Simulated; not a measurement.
# WSe2, r2SCAN: a self-consistent calculation at fixed positions

Program: an electronic-structure code (development build), plane waves with its own PAW datasets. The cell is a known structure type with other elements put in, at an estimated volume. It was generated, and needn't be a real material.

## Input

Lengths are in Å, energies in eV and positions fractional. Keys for the starting density, mixing and convergence are left out.

```yaml
crystal:
  lattice:
    - [1.65464448, 2.86592865, 0.0]
    - [-1.65464448, 2.86592865, 0.0]
    - [-1.65464448, 0.95530624, 6.44054839]
  atoms:
    - { symbol: W, position: [0.0, 0.0, 0.0] }
    - { symbol: Se, position: [0.25, 0.5, 0.75] }
    - { symbol: Se, position: [0.417, 0.166, 0.251] }
kpoints:
  mp_grid: { grid: [6, 7, 3], shift: [0.5, 0.5, 0.5] }
magnetization:
  spin_polarized: false
scf:
  occupations: { method: fermi_dirac }
  lower_state_search: "off"
hamiltonian:
  pseudopotentials: { kind: paw }
  xc: r2scan
basis:
  ecutwfc: 500
```

## Result

- Free energy: -21355.3217 eV per cell, -7118.4406 eV per atom (its zero depends on the PAW datasets)
- Energy extrapolated to zero smearing: -21355.3216 eV per cell
- Valence electrons: 46
- k-points at the start of the run: 63
- Spin: not polarised

Electrons near each atom are the smooth valence density's integral over a sphere (radii in Å: W 1.40, Se 1.40). The spheres may overlap, only waves up to 11 Å⁻¹ are summed, and the values aren't ionic charges.

| Atom | Electrons |
|---|---|
| W 1 | 12.65 |
| Se 2 | 15.33 |
| Se 3 | 15.33 |

Long-wave Fourier components of the smooth valence density, as its integral over the cell times exp(-iG·r), in electrons:

| h k l | d, Å | Re | Im |
|---|---|---|---|
| 0 0 1 | 6.441 | 11.8 | 0.00 |
| 0 0 2 | 3.220 | -14.8 | 0.14 |
| 1 1 0 | 2.835 | -2.23 | 15.7 |
| 1 0 0 | 2.835 | -2.23 | -15.7 |
| 0 1 1 | 2.835 | -2.23 | -15.7 |
| 0 1 0 | 2.748 | 1.50 | -8.86 |
| 1 0 -1 | 2.748 | 1.50 | -8.86 |
| 1 1 1 | 2.748 | 1.49 | 8.86 |
| 1 1 -1 | 2.465 | 10.4 | -8.24 |
| 1 0 1 | 2.465 | 10.4 | 8.24 |
| 0 1 2 | 2.465 | 10.4 | 8.24 |
| 0 1 -1 | 2.302 | 12.7 | 13.4 |
| 1 0 -2 | 2.302 | 12.7 | 13.4 |
| 1 1 2 | 2.302 | 12.7 | -13.4 |

This state isn't known to be the ground state.
